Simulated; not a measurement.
# Au3In3La3, r2SCAN: a self-consistent calculation at fixed positions

Program: an electronic-structure code (development build), plane waves with its own PAW datasets. The cell is a known structure type with other elements put in, then strained and with its atoms displaced. It was generated, and needn't be a real material.

## Input

Lengths are in Å, energies in eV and positions fractional. Keys for the starting density, mixing and convergence are left out.

```yaml
crystal:
  lattice:
    - [3.954189, 6.839636, 0.017027]
    - [-3.935212, 6.82868, 0.016001]
    - [0.00053, 0.009863, 4.076178]
  atoms:
    - { symbol: Au, position: [0.023038, 0.012975, 0.429654] }
    - { symbol: In, position: [0.247734, 0.721717, 0.880556] }
    - { symbol: In, position: [0.757113, 0.975184, 0.098674] }
    - { symbol: In, position: [0.996665, 0.221416, 0.964704] }
    - { symbol: La, position: [0.599367, 0.367782, 0.450275] }
    - { symbol: La, position: [0.457597, 0.991908, 0.441841] }
    - { symbol: La, position: [0.977407, 0.586759, 0.553639] }
    - { symbol: Au, position: [0.334991, 0.368159, 0.906078] }
    - { symbol: Au, position: [0.620153, 0.680926, 0.957912] }
kpoints:
  mp_grid: { grid: [3, 3, 5], shift: [0.5, 0.5, 0.5] }
magnetization:
  spin_polarized: false
scf:
  occupations: { method: gaussian, width: 0.0178 }
  lower_state_search: "off"
hamiltonian:
  pseudopotentials: { kind: paw }
  xc: r2scan
basis:
  ecutwfc: 500
```

## Result

- Free energy: -75124.0539 eV per cell, -8347.1171 eV per atom (its zero depends on the PAW datasets)
- Energy extrapolated to zero smearing: -75124.0533 eV per cell
- Valence electrons: 129
- k-points at the start of the run: 23
- Spin: not polarised

Electrons near each atom are the smooth valence density's integral over a sphere (radii in Å: Au 1.40, In 1.40, La 1.40). The spheres may overlap, only waves up to 11 Å⁻¹ are summed, and the values aren't ionic charges.

| Atom | Electrons |
|---|---|
| Au 1 | 18.12 |
| In 2 | 11.65 |
| In 3 | 11.75 |
| In 4 | 11.68 |
| La 5 | 8.30 |
| La 6 | 8.32 |
| La 7 | 8.25 |
| Au 8 | 18.10 |
| Au 9 | 18.00 |

Long-wave Fourier components of the smooth valence density, as its integral over the cell times exp(-iG·r), in electrons:

| h k l | d, Å | Re | Im |
|---|---|---|---|
| 1 0 0 | 6.841 | 1.01 | -1.20 |
| 1 1 0 | 6.834 | 10.8 | 1.17 |
| 0 1 0 | 6.825 | 5.04 | 1.83 |
| 0 0 1 | 4.076 | 19.7 | 6.70 |
| 2 1 0 | 3.950 | 28.2 | -13.5 |
| 1 -1 0 | 3.945 | 26.0 | 16.5 |
| 1 2 0 | 3.941 | 21.1 | -6.59 |
| 1 1 1 | 3.508 | -8.04 | -3.85 |
| 1 0 1 | 3.506 | -0.08 | -5.76 |
| 0 1 1 | 3.503 | -18.2 | -15.7 |
| 1 0 -1 | 3.498 | -28.5 | 5.19 |
| 0 1 -1 | 3.496 | -11.7 | 24.3 |
| 1 1 -1 | 3.493 | -7.58 | 3.02 |
| 2 0 0 | 3.421 | 8.95 | -5.29 |

This state isn't known to be the ground state.
